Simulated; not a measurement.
# Ta2S6Ag2, LDA: a self-consistent calculation at fixed positions

Program: an electronic-structure code (development build), plane waves with its own PAW datasets. The cell matches entry 1509528 of the Crystallography Open Database, at 1.001 times its volume per atom.

## Input

Lengths are in Å, energies in eV and positions fractional. Keys for the starting density, mixing and convergence are left out.

```yaml
crystal:
  lattice:
    - [3.376469, 0.0, 0.0]
    - [1.688234, -7.032418, 0.0]
    - [0.0, 0.0, -7.750824]
  atoms:
    - { symbol: Ta, position: [0.2621, 0.4758, 0.75] }
    - { symbol: Ta, position: [0.7379, 0.5242, 0.25] }
    - { symbol: S, position: [0.893, 0.214, 0.75] }
    - { symbol: S, position: [0.107, 0.786, 0.25] }
    - { symbol: Ag, position: [0.0, 0.0, 0.5] }
    - { symbol: Ag, position: [0.0, 0.0, 0.0] }
    - { symbol: S, position: [0.672, 0.656, 0.575] }
    - { symbol: S, position: [0.328, 0.344, 0.075] }
    - { symbol: S, position: [0.328, 0.344, 0.425] }
    - { symbol: S, position: [0.672, 0.656, 0.925] }
kpoints:
  mp_grid: { grid: [6, 3, 3], shift: [0.0, 0.0, 0.0] }
magnetization:
  spin_polarized: false
scf:
  occupations: { method: fermi_dirac, width: 0.0409 }
  lower_state_search: "off"
hamiltonian:
  pseudopotentials: { kind: paw }
  xc: lda
basis:
  ecutwfc: 420
```

## Result

- Free energy: -39505.9282 eV per cell, -3950.5928 eV per atom (its zero depends on the PAW datasets)
- Energy extrapolated to zero smearing: -39505.9256 eV per cell
- Valence electrons: 100
- k-points at the start of the run: 20
- Spin: not polarised

Electrons near each atom are the smooth valence density's integral over a sphere (radii in Å: Ta 1.40, S 1.32, Ag 1.40). The spheres may overlap, only waves up to 11 Å⁻¹ are summed, and the values aren't ionic charges.

| Atom | Electrons |
|---|---|
| Ta 1 | 11.29 |
| Ta 2 | 11.29 |
| S 3 | 5.48 |
| S 4 | 5.48 |
| Ag 5 | 18.02 |
| Ag 6 | 18.02 |
| S 7 | 5.41 |
| S 8 | 5.41 |
| S 9 | 5.41 |
| S 10 | 5.41 |

Long-wave Fourier components of the smooth valence density, as its integral over the cell times exp(-iG·r), in electrons:

| h k l | d, Å | Re | Im |
|---|---|---|---|
| 0 1 0 | 7.032 | 3.62 | 0.00 |
| 0 1 1 | 5.208 | 5.04 | 0.00 |
| 0 1 -1 | 5.208 | -5.04 | 0.00 |
| 0 0 2 | 3.875 | 14.0 | 0.00 |
| 0 2 0 | 3.516 | 31.7 | 0.00 |
| 0 1 2 | 3.394 | 36.5 | 0.00 |
| 0 1 -2 | 3.394 | 36.5 | 0.00 |
| 1 0 0 | 3.283 | 24.7 | 0.00 |
| 1 1 0 | 3.283 | 24.7 | 0.00 |
| 0 2 1 | 3.202 | 3.13 | 0.00 |
| 0 2 -1 | 3.202 | -3.13 | 0.00 |
| 1 0 1 | 3.023 | 5.56 | 0.00 |
| 1 0 -1 | 3.023 | -5.56 | 0.00 |
| 1 1 1 | 3.023 | -5.56 | 0.00 |

This state isn't known to be the ground state.
